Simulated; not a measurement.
# Sb2Eu2Mn2F2, PBE: a self-consistent calculation at fixed positions

Program: an electronic-structure code (development build), plane waves with its own PAW datasets. The cell is strained, with displaced atoms. It was generated, and needn't be a real material.

## Input

Lengths are in Å, energies in eV and positions fractional. Keys for the starting density, mixing and convergence are left out.

```yaml
crystal:
  lattice:
    - [4.27012, 0.001054, -0.01226]
    - [0.001054, 4.270269, -0.002196]
    - [-0.026827, -0.004806, 9.314337]
  atoms:
    - { symbol: Sb, position: [0.964146, 0.532088, 0.28738] }
    - { symbol: Sb, position: [0.487548, 0.034121, 0.689047] }
    - { symbol: Eu, position: [0.526835, 0.063639, 0.12567] }
    - { symbol: Eu, position: [0.011406, 0.549646, 0.830809] }
    - { symbol: Mn, position: [0.963353, 0.947102, 0.511912] }
    - { symbol: Mn, position: [0.511457, 0.477743, 0.54901] }
    - { symbol: F, position: [0.466422, 0.477, 0.011162] }
    - { symbol: F, position: [0.03293, 0.032757, 0.020051] }
kpoints:
  mp_grid: { grid: [4, 4, 2], shift: [0.5, 0.0, 0.5] }
magnetization:
  spin_polarized: false
scf:
  occupations: { method: fermi_dirac }
  lower_state_search: "off"
hamiltonian:
  pseudopotentials: { kind: paw }
  xc: pbe
basis:
  ecutwfc: 420
```

## Result

- Free energy: -39906.2242 eV per cell, -4988.2780 eV per atom (its zero depends on the PAW datasets)
- Energy extrapolated to zero smearing: -39905.2225 eV per cell
- Valence electrons: 108
- k-points at the start of the run: 16
- Spin: not polarised

Electrons near each atom are the smooth valence density's integral over a sphere (radii in Å: Sb 1.40, Eu 1.40, Mn 1.40, F 0.96). The spheres may overlap, only waves up to 11 Å⁻¹ are summed, and the values aren't ionic charges.

| Atom | Electrons |
|---|---|
| Sb 1 | 13.11 |
| Sb 2 | 13.42 |
| Eu 3 | 14.85 |
| Eu 4 | 14.69 |
| Mn 5 | 14.15 |
| Mn 6 | 14.37 |
| F 7 | 6.74 |
| F 8 | 6.71 |

Long-wave Fourier components of the smooth valence density, as its integral over the cell times exp(-iG·r), in electrons:

| h k l | d, Å | Re | Im |
|---|---|---|---|
| 0 0 1 | 9.314 | -4.32 | 6.03 |
| 0 0 2 | 4.657 | 9.26 | -16.6 |
| 0 1 0 | 4.270 | -1.07 | -1.02 |
| 1 0 0 | 4.270 | -0.41 | 3.97 |
| 1 0 -1 | 3.890 | -5.73 | -0.59 |
| 0 1 -1 | 3.883 | 2.90 | -4.97 |
| 0 1 1 | 3.880 | -1.53 | -6.09 |
| 1 0 1 | 3.873 | 3.38 | -10.1 |
| 1 0 -2 | 3.156 | -6.40 | -33.1 |
| 0 1 -2 | 3.149 | 17.3 | 22.0 |
| 0 1 2 | 3.146 | -1.76 | -25.1 |
| 1 0 2 | 3.138 | -3.80 | 32.5 |
| 0 0 3 | 3.105 | -8.82 | 3.42 |
| 1 1 0 | 3.020 | -5.58 | 15.9 |

This state isn't known to be the ground state.
